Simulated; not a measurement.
# K6Os3Br18, r2SCAN +U: a self-consistent calculation at fixed positions

Program: an electronic-structure code (development build), plane waves with its own PAW datasets. The cell is a slab in vacuum. It was generated, and needn't be a real material.

## Input

Lengths are in Å, energies in eV and positions fractional. Keys for the starting density, mixing and convergence are left out.

```yaml
crystal:
  lattice:
    - [7.278441, 0.0, 0.0]
    - [4.188224, 6.333212, 0.0]
    - [0.0, 0.0, 32.36144557]
  atoms:
    - { symbol: K, position: [0.530023, 0.498647, 0.36043212] }
    - { symbol: K, position: [0.838296, 0.836993, 0.54460072] }
    - { symbol: K, position: [0.207902, 0.166156, 0.73571956] }
    - { symbol: K, position: [0.859406, 0.810945, 0.26667773] }
    - { symbol: K, position: [0.189582, 0.17591, 0.45499624] }
    - { symbol: K, position: [0.526661, 0.496827, 0.64160864] }
    - { symbol: Os, position: [0.181163, 0.174056, 0.31367985] }
    - { symbol: Os, position: [0.544364, 0.484123, 0.50128345] }
    - { symbol: Os, position: [0.882071, 0.806966, 0.68963569] }
    - { symbol: Br, position: [0.341932, 0.325578, 0.26430506] }
    - { symbol: Br, position: [0.674119, 0.663931, 0.45154391] }
    - { symbol: Br, position: [0.034765, 0.97865, 0.64311413] }
    - { symbol: Br, position: [0.04825, 0.468032, 0.35836127] }
    - { symbol: Br, position: [0.363899, 0.825774, 0.54301954] }
    - { symbol: Br, position: [0.693959, 0.143121, 0.73734177] }
    - { symbol: Br, position: [0.03255, 0.98405, 0.35896675] }
    - { symbol: Br, position: [0.358986, 0.342299, 0.54343171] }
    - { symbol: Br, position: [0.736817, 0.643785, 0.73053925] }
    - { symbol: Br, position: [0.322771, 0.835774, 0.27018933] }
    - { symbol: Br, position: [0.68263, 0.152343, 0.4576142] }
    - { symbol: Br, position: [0.018246, 0.485904, 0.63971834] }
    - { symbol: Br, position: [0.518294, 0.003367, 0.35901599] }
    - { symbol: Br, position: [0.82952, 0.346211, 0.54603508] }
    - { symbol: Br, position: [0.21, 0.650357, 0.73175386] }
    - { symbol: Br, position: [0.836882, 0.332978, 0.26265823] }
    - { symbol: Br, position: [0.200513, 0.672278, 0.45580324] }
    - { symbol: Br, position: [0.546135, 0.973873, 0.64427767] }
kpoints:
  mp_grid: { grid: [3, 3, 1], shift: [0.5, 0.5, 0.0] }
magnetization:
  spin_polarized: false
scf:
  occupations: { method: fermi_dirac, width: 0.085 }
  lower_state_search: "off"
hamiltonian:
  pseudopotentials: { kind: paw }
  xc: r2scan
  hubbard:
    projectors: atomic
    sites: [{ species: Os, l: d, u: 4.02, j: 0.92 }]
efield:
  axis: 3
  dipole_correction: true
basis:
  ecutwfc: 500
```

## Result

- Free energy: -93736.4332 eV per cell, -3471.7197 eV per atom (its zero depends on the PAW datasets)
- Energy extrapolated to zero smearing: -93736.1190 eV per cell
- Valence electrons: 228
- k-points at the start of the run: 5
- Spin: not polarised

Electrons near each atom are the smooth valence density's integral over a sphere (radii in Å: K 1.40, Os 1.40, Br 1.40). The spheres may overlap, only waves up to 11 Å⁻¹ are summed, and the values aren't ionic charges.

| Atom | Electrons |
|---|---|
| K 1 | 7.78 |
| K 2 | 7.78 |
| K 3 | 7.78 |
| K 4 | 7.78 |
| K 5 | 7.78 |
| K 6 | 7.78 |
| Os 7 | 14.61 |
| Os 8 | 14.82 |
| Os 9 | 14.70 |
| Br 10 | 6.06 |
| Br 11 | 6.08 |
| Br 12 | 6.08 |
| Br 13 | 6.16 |
| Br 14 | 6.10 |
| Br 15 | 6.06 |
| Br 16 | 6.06 |
| Br 17 | 6.11 |
| Br 18 | 6.17 |
| Br 19 | 6.07 |
| Br 20 | 6.08 |
| Br 21 | 6.07 |
| Br 22 | 6.09 |
| Br 23 | 6.25 |
| Br 24 | 6.13 |
| Br 25 | 6.03 |
| Br 26 | 6.09 |
| Br 27 | 6.09 |

Eigenvalues of the Hubbard occupation matrices (for one spin):

- Os 7 5d: 0.61 0.67 0.78 0.83 0.93
- Os 8 5d: 0.63 0.70 0.75 0.83 0.96
- Os 9 5d: 0.62 0.68 0.78 0.84 0.93

Long-wave Fourier components of the smooth valence density, as its integral over the cell times exp(-iG·r), in electrons:

| h k l | d, Å | Re | Im |
|---|---|---|---|
| 0 0 1 | 32.361 | -129 | 0.29 |
| 0 0 2 | 16.181 | -26.3 | 0.50 |
| 0 0 3 | 10.787 | 42.1 | -1.41 |
| 0 0 4 | 8.090 | 38.3 | 0.68 |
| 1 1 0 | 6.541 | -1.38 | 0.26 |
| 0 0 5 | 6.472 | -59.0 | 1.39 |
| 1 1 1 | 6.412 | -30.5 | 3.58 |
| 1 1 -1 | 6.412 | 12.7 | 1.13 |
| 0 1 0 | 6.333 | -4.22 | 0.18 |
| 0 1 1 | 6.215 | -11.3 | -1.54 |
| 0 1 -1 | 6.215 | 32.6 | 1.40 |
| 1 0 0 | 6.071 | 0.83 | 0.35 |
| 1 1 2 | 6.064 | 42.2 | -7.67 |
| 1 1 -2 | 6.064 | 6.62 | -2.57 |

This state isn't known to be the ground state.
